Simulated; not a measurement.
# ErRhIn5, r2SCAN: a self-consistent calculation at fixed positions

Program: an electronic-structure code (development build), plane waves with its own PAW datasets. The cell is a known structure type with other elements put in, at an estimated volume. It was generated, and needn't be a real material.

## Input

Lengths are in Å, energies in eV and positions fractional. Keys for the starting density, mixing and convergence are left out.

```yaml
crystal:
  lattice:
    - [4.53985004, 0.0, 0.0]
    - [0.0, 4.53985004, 0.0]
    - [0.0, 0.0, 7.33975328]
  atoms:
    - { symbol: Er, position: [0.0, 0.0, 0.0], spin: 3.0 }
    - { symbol: Rh, position: [0.0, 0.0, 0.5], spin: 1.0 }
    - { symbol: In, position: [0.5, 0.5, 0.0] }
    - { symbol: In, position: [0.0, 0.5, 0.3019] }
    - { symbol: In, position: [0.5, 0.0, 0.3019] }
    - { symbol: In, position: [0.0, 0.5, 0.6981] }
    - { symbol: In, position: [0.5, 0.0, 0.6981] }
kpoints:
  mp_grid: { grid: [4, 4, 3], shift: [0.5, 0.5, 0.5] }
magnetization:
  spin_polarized: true
scf:
  occupations: { method: fermi_dirac }
hamiltonian:
  pseudopotentials: { kind: paw }
  xc: r2scan
basis:
  ecutwfc: 500
```

## Result

- Free energy: -46577.7659 eV per cell, -6653.9666 eV per atom (its zero depends on the PAW datasets)
- Energy extrapolated to zero smearing: -46577.7280 eV per cell
- Valence electrons: 104
- k-points at the start of the run: 24 (the crystal's symmetry wasn't imposed)
- Spin: collinear
- Total spin moment of the cell: about 2.8 μB

Electrons near each atom are the smooth valence density's integral over a sphere (radii in Å: Er 1.40, Rh 1.40, In 1.40). The spheres may overlap, only waves up to 11 Å⁻¹ are summed, and the values aren't ionic charges. The spin moments are the program's own, from other spheres that don't overlap.

| Atom | Electrons | Spin moment, μB |
|---|---|---|
| Er 1 | 19.91 | 2.86 |
| Rh 2 | 16.49 | -0.01 |
| In 3 | 11.55 | -0.01 |
| In 4 | 11.59 | -0.01 |
| In 5 | 11.59 | -0.01 |
| In 6 | 11.59 | -0.01 |
| In 7 | 11.59 | -0.01 |

Long-wave Fourier components of the smooth valence density, as its integral over the cell times exp(-iG·r), in electrons:

| h k l | d, Å | Re | Im |
|---|---|---|---|
| 0 0 1 | 7.340 | 1.18 | 0.00 |
| 0 1 0 | 4.540 | 21.7 | 0.00 |
| 1 0 0 | 4.540 | 21.7 | 0.00 |
| 0 1 1 | 3.861 | -5.44 | 0.00 |
| 0 1 -1 | 3.861 | -5.44 | 0.00 |
| 1 0 1 | 3.861 | -5.44 | 0.00 |
| 1 0 -1 | 3.861 | -5.44 | 0.00 |
| 0 0 2 | 3.670 | 9.44 | 0.00 |
| 1 1 0 | 3.210 | 2.24 | 0.00 |
| 1 -1 0 | 3.210 | 2.23 | 0.00 |
| 1 1 1 | 2.941 | 20.5 | 0.00 |
| 1 1 -1 | 2.941 | 20.5 | 0.00 |
| 1 -1 1 | 2.941 | 20.5 | 0.00 |
| 1 -1 -1 | 2.941 | 20.5 | 0.00 |

This state isn't known to be the ground state. An open f shell has many self-consistent states, and a run often ends in a higher one.
